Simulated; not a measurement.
# SrHfO3, LDA with spin-orbit coupling: a self-consistent calculation at fixed positions

Program: an electronic-structure code (development build), plane waves with its own PAW datasets. The cell is strained, with displaced atoms. It was generated, and needn't be a real material.

## Input

Lengths are in Å, energies in eV and positions fractional. Keys for the starting density, mixing and convergence are left out.

```yaml
crystal:
  lattice:
    - [4.112352, 0.071872, 0.003828]
    - [0.071872, 4.001411, -0.064033]
    - [0.003828, -0.064033, 3.991894]
  atoms:
    - { symbol: Sr, position: [0.00416, 0.00366, 0.993731] }
    - { symbol: Hf, position: [0.494715, 0.496483, 0.507733] }
    - { symbol: O, position: [0.493613, 0.498342, 0.988231] }
    - { symbol: O, position: [0.012932, 0.495809, 0.495641] }
    - { symbol: O, position: [0.50332, 0.00787, 0.494077] }
kpoints:
  mp_grid: { grid: [5, 5, 5], shift: [0.5, 0.5, 0.0] }
magnetization:
  noncollinear: true
  spin_orbit: true
scf:
  occupations: { method: gaussian, width: 0.0733 }
hamiltonian:
  pseudopotentials: { kind: paw_fr }
  xc: lda
basis:
  ecutwfc: 420
```

## Result

- Free energy: -20614.6818 eV per cell, -4122.9364 eV per atom (its zero depends on the PAW datasets)
- Energy extrapolated to zero smearing: -20614.6818 eV per cell
- Valence electrons: 54
- k-points at the start of the run: 63
- Spin: spinor wavefunctions, with every site's spin moment under 0.01 μB

Electrons near each atom are the smooth valence density's integral over a sphere (radii in Å: Sr 1.40, Hf 1.40, O 0.95). The spheres may overlap, only waves up to 11 Å⁻¹ are summed, and the values aren't ionic charges.

| Atom | Electrons |
|---|---|
| Sr 1 | 8.02 |
| Hf 2 | 25.02 |
| O 3 | 5.80 |
| O 4 | 5.75 |
| O 5 | 5.79 |

Long-wave Fourier components of the smooth valence density, as its integral over the cell times exp(-iG·r), in electrons:

| h k l | d, Å | Re | Im |
|---|---|---|---|
| 1 0 0 | 4.110 | -19.5 | -1.38 |
| 0 1 0 | 3.998 | -19.3 | -1.04 |
| 0 0 1 | 3.990 | -19.3 | 1.28 |
| 1 1 0 | 2.918 | 17.1 | 1.52 |
| 0 1 -1 | 2.871 | 16.8 | 1.59 |
| 1 0 1 | 2.867 | 16.9 | -0.40 |
| 1 0 -1 | 2.859 | 16.8 | 1.47 |
| 1 -1 0 | 2.816 | 16.6 | 0.65 |
| 0 1 1 | 2.780 | 16.4 | -0.45 |
| 1 1 -1 | 2.380 | 0.03 | -2.62 |
| 1 1 1 | 2.332 | -0.14 | 0.11 |
| 1 -1 1 | 2.328 | -0.15 | 0.98 |
| 1 -1 -1 | 2.275 | -0.26 | -1.64 |
| 2 0 0 | 2.055 | 24.5 | 0.30 |

This state isn't known to be the ground state.
